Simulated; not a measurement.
# Cr2O6Ca2, PBE +U: a self-consistent calculation at fixed positions

Program: an electronic-structure code (development build), plane waves with its own PAW datasets. The cell is a known structure type with other elements put in, at an estimated volume. It was generated, and needn't be a real material.

## Input

Lengths are in Å, energies in eV and positions fractional. Keys for the starting density, mixing and convergence are left out.

```yaml
crystal:
  lattice:
    - [0.0, 3.88221849, 3.88221849]
    - [3.88221849, 0.0, 3.88221849]
    - [3.88221849, 3.88221849, 0.0]
  atoms:
    - { symbol: Cr, position: [0.0, 0.0, 0.0], spin: 2.0 }
    - { symbol: Cr, position: [0.5, 0.5, 0.5], spin: -2.0 }
    - { symbol: O, position: [0.75, 0.25, 0.25] }
    - { symbol: O, position: [0.25, 0.75, 0.75] }
    - { symbol: O, position: [0.25, 0.75, 0.25] }
    - { symbol: O, position: [0.75, 0.25, 0.75] }
    - { symbol: O, position: [0.25, 0.25, 0.75] }
    - { symbol: O, position: [0.75, 0.75, 0.25] }
    - { symbol: Ca, position: [0.25, 0.25, 0.25] }
    - { symbol: Ca, position: [0.75, 0.75, 0.75] }
kpoints:
  mp_grid: { grid: [4, 4, 4], shift: [0.0, 0.0, 0.0] }
magnetization:
  spin_polarized: true
scf:
  occupations: { method: fermi_dirac }
hamiltonian:
  pseudopotentials: { kind: paw }
  xc: pbe
  hubbard:
    projectors: all-electron-ortho-atomic
    sites: [{ species: Cr, l: d, u_eff: 4.37 }]
basis:
  ecutwfc: 420
```

## Result

- Free energy: -13794.6712 eV per cell, -1379.4671 eV per atom (its zero depends on the PAW datasets)
- Energy extrapolated to zero smearing: -13794.5382 eV per cell
- Valence electrons: 84
- k-points at the start of the run: 8
- Spin: collinear
- Total spin moment of the cell: about 0.0 μB

Electrons near each atom are the smooth valence density's integral over a sphere (radii in Å: Cr 1.40, O 0.95, Ca 1.40). The spheres may overlap, only waves up to 11 Å⁻¹ are summed, and the values aren't ionic charges. The spin moments are the program's own, from other spheres that don't overlap.

| Atom | Electrons | Spin moment, μB |
|---|---|---|
| Cr 1 | 14.35 | 2.10 |
| Cr 2 | 14.35 | -2.10 |
| O 3 | 5.67 | 0.00 |
| O 4 | 5.67 | 0.00 |
| O 5 | 5.67 | 0.00 |
| O 6 | 5.67 | 0.00 |
| O 7 | 5.67 | 0.00 |
| O 8 | 5.67 | 0.00 |
| Ca 9 | 8.32 | 0.00 |
| Ca 10 | 8.32 | 0.00 |

Long-wave Fourier components of the smooth valence density, as the integral over the cell of the density times exp(-iG·r), in electrons:

| h k l | d, Å | Re | Im |
|---|---|---|---|
| 0 1 1 | 3.882 | 17.9 | 0.00 |
| 1 0 1 | 3.882 | 17.9 | 0.00 |
| 1 1 0 | 3.882 | 17.9 | 0.00 |
| 0 1 -1 | 2.745 | 19.2 | 0.00 |
| 1 0 -1 | 2.745 | 19.2 | 0.00 |
| 1 1 2 | 2.745 | 19.2 | 0.00 |
| 1 2 1 | 2.745 | 19.2 | 0.00 |
| 1 -1 0 | 2.745 | 19.2 | 0.00 |
| 2 1 1 | 2.745 | 19.2 | 0.00 |
| 0 0 2 | 2.241 | -14.6 | 0.00 |
| 0 2 0 | 2.241 | -14.6 | 0.00 |
| 2 0 0 | 2.241 | -14.6 | 0.00 |
| 2 2 2 | 2.241 | -14.6 | 0.00 |
| 0 2 2 | 1.941 | 36.8 | 0.00 |

This state isn't known to be the ground state.
